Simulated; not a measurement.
# MnRh, revPBE: a self-consistent calculation at fixed positions

Program: an electronic-structure code (development build), plane waves with its own PAW datasets. The cell is a known structure type with other elements put in, at an estimated volume. It was generated, and needn't be a real material.

## Input

Lengths are in Å, energies in eV and positions fractional. Keys for the starting density, mixing and convergence are left out.

```yaml
crystal:
  lattice:
    - [2.980585, 0.0, 0.0]
    - [0.0, 2.980585, 0.0]
    - [0.0, 0.0, 2.980585]
  atoms:
    - { symbol: Mn, position: [0.0, 0.0, 0.0] }
    - { symbol: Rh, position: [0.5, 0.5, 0.5] }
kpoints:
  mp_grid: { grid: [6, 6, 6], shift: [0.5, 0.5, 0.5] }
magnetization:
  spin_polarized: false
scf:
  occupations: { method: methfessel_paxton, width: 0.013 }
  lower_state_search: "off"
hamiltonian:
  pseudopotentials: { kind: paw }
  xc: revpbe
basis:
  ecutwfc: 420
```

## Result

- Free energy: -10309.5327 eV per cell, -5154.7663 eV per atom (its zero depends on the PAW datasets)
- Energy extrapolated to zero smearing: -10309.5326 eV per cell
- Valence electrons: 32
- k-points at the start of the run: 10
- Spin: not polarised

Electrons near each atom are the smooth valence density's integral over a sphere (radii in Å: Mn 1.40, Rh 1.40). The spheres may overlap, only waves up to 11 Å⁻¹ are summed, and the values aren't ionic charges.

| Atom | Electrons |
|---|---|
| Mn 1 | 14.75 |
| Rh 2 | 16.43 |

Long-wave Fourier components of the smooth valence density, as its integral over the cell times exp(-iG·r), in electrons:

| h k l | d, Å | Re | Im |
|---|---|---|---|
| 0 0 1 | 2.981 | -0.28 | 0.00 |
| 0 1 0 | 2.981 | -0.28 | 0.00 |
| 1 0 0 | 2.981 | -0.28 | 0.00 |
| 0 1 1 | 2.108 | 15.0 | 0.00 |
| 0 1 -1 | 2.108 | 15.0 | 0.00 |
| 1 0 1 | 2.108 | 15.0 | 0.00 |
| 1 0 -1 | 2.108 | 15.0 | 0.00 |
| 1 1 0 | 2.108 | 15.0 | 0.00 |
| 1 -1 0 | 2.108 | 15.0 | 0.00 |
| 1 1 1 | 1.721 | 1.19 | 0.00 |
| 1 1 -1 | 1.721 | 1.19 | 0.00 |
| 1 -1 1 | 1.721 | 1.19 | 0.00 |
| 1 -1 -1 | 1.721 | 1.19 | 0.00 |
| 0 0 2 | 1.490 | 8.83 | 0.00 |

This state isn't known to be the ground state.
